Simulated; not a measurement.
# P2W6As2, PBE: a self-consistent calculation at fixed positions

Program: an electronic-structure code (development build), plane waves with its own PAW datasets. The cell is a known structure type with other elements put in, then strained and with its atoms displaced. It was generated, and needn't be a real material.

## Input

Lengths are in Å, energies in eV and positions fractional. Keys for the starting density, mixing and convergence are left out.

```yaml
crystal:
  lattice:
    - [3.383311, -0.072503, -0.007141]
    - [1.809171, -5.515627, 0.081211]
    - [0.017577, 0.128744, -8.569674]
  atoms:
    - { symbol: P, position: [0.502743, 0.976269, 0.009265] }
    - { symbol: P, position: [0.533317, 0.986367, 0.507974] }
    - { symbol: W, position: [0.096664, 0.748432, 0.972239] }
    - { symbol: W, position: [0.878325, 0.254795, 0.447322] }
    - { symbol: W, position: [0.887599, 0.26387, 0.075767] }
    - { symbol: W, position: [0.139866, 0.727249, 0.546125] }
    - { symbol: As, position: [0.765834, 0.517418, 0.737913] }
    - { symbol: As, position: [0.2302, 0.490522, 0.224973] }
    - { symbol: W, position: [0.467623, 0.088448, 0.738902] }
    - { symbol: W, position: [0.560086, 0.915242, 0.242825] }
kpoints:
  mp_grid: { grid: [6, 4, 2], shift: [0.5, 0.0, 0.5] }
magnetization:
  spin_polarized: false
scf:
  occupations: { method: cold, width: 0.1266 }
  lower_state_search: "off"
hamiltonian:
  pseudopotentials: { kind: paw }
  xc: pbe
basis:
  ecutwfc: 420
```

## Result

- Free energy: -73523.1320 eV per cell, -7352.3132 eV per atom (its zero depends on the PAW datasets)
- Energy extrapolated to zero smearing: -73523.1348 eV per cell
- Valence electrons: 124
- k-points at the start of the run: 24
- Spin: not polarised

Electrons near each atom are the smooth valence density's integral over a sphere (radii in Å: P 1.39, W 1.40, As 1.40). The spheres may overlap, only waves up to 11 Å⁻¹ are summed, and the values aren't ionic charges.

| Atom | Electrons |
|---|---|
| P 1 | 7.09 |
| P 2 | 6.87 |
| W 3 | 13.02 |
| W 4 | 12.54 |
| W 5 | 12.75 |
| W 6 | 12.74 |
| As 7 | 14.22 |
| As 8 | 14.55 |
| W 9 | 12.69 |
| W 10 | 12.91 |

Long-wave Fourier components of the smooth valence density, as its integral over the cell times exp(-iG·r), in electrons:

| h k l | d, Å | Re | Im |
|---|---|---|---|
| 0 0 1 | 8.567 | 0.44 | -4.07 |
| 0 1 0 | 5.474 | -2.11 | 1.27 |
| 0 1 -1 | 4.678 | 3.84 | 1.85 |
| 0 1 1 | 4.550 | -4.63 | 1.48 |
| 0 0 2 | 4.283 | -5.70 | -12.7 |
| 0 1 -2 | 3.425 | 9.85 | -0.20 |
| 0 1 2 | 3.324 | 9.38 | 7.34 |
| 1 1 0 | 3.270 | -4.00 | 1.72 |
| 1 0 0 | 3.192 | 6.43 | 1.86 |
| 1 1 -1 | 3.059 | -10.3 | 3.48 |
| 1 1 1 | 3.051 | 7.19 | 0.88 |
| 1 0 1 | 3.005 | -7.75 | -4.20 |
| 1 0 -1 | 2.978 | 11.2 | 0.74 |
| 0 0 3 | 2.856 | -2.97 | -4.66 |

This state isn't known to be the ground state.
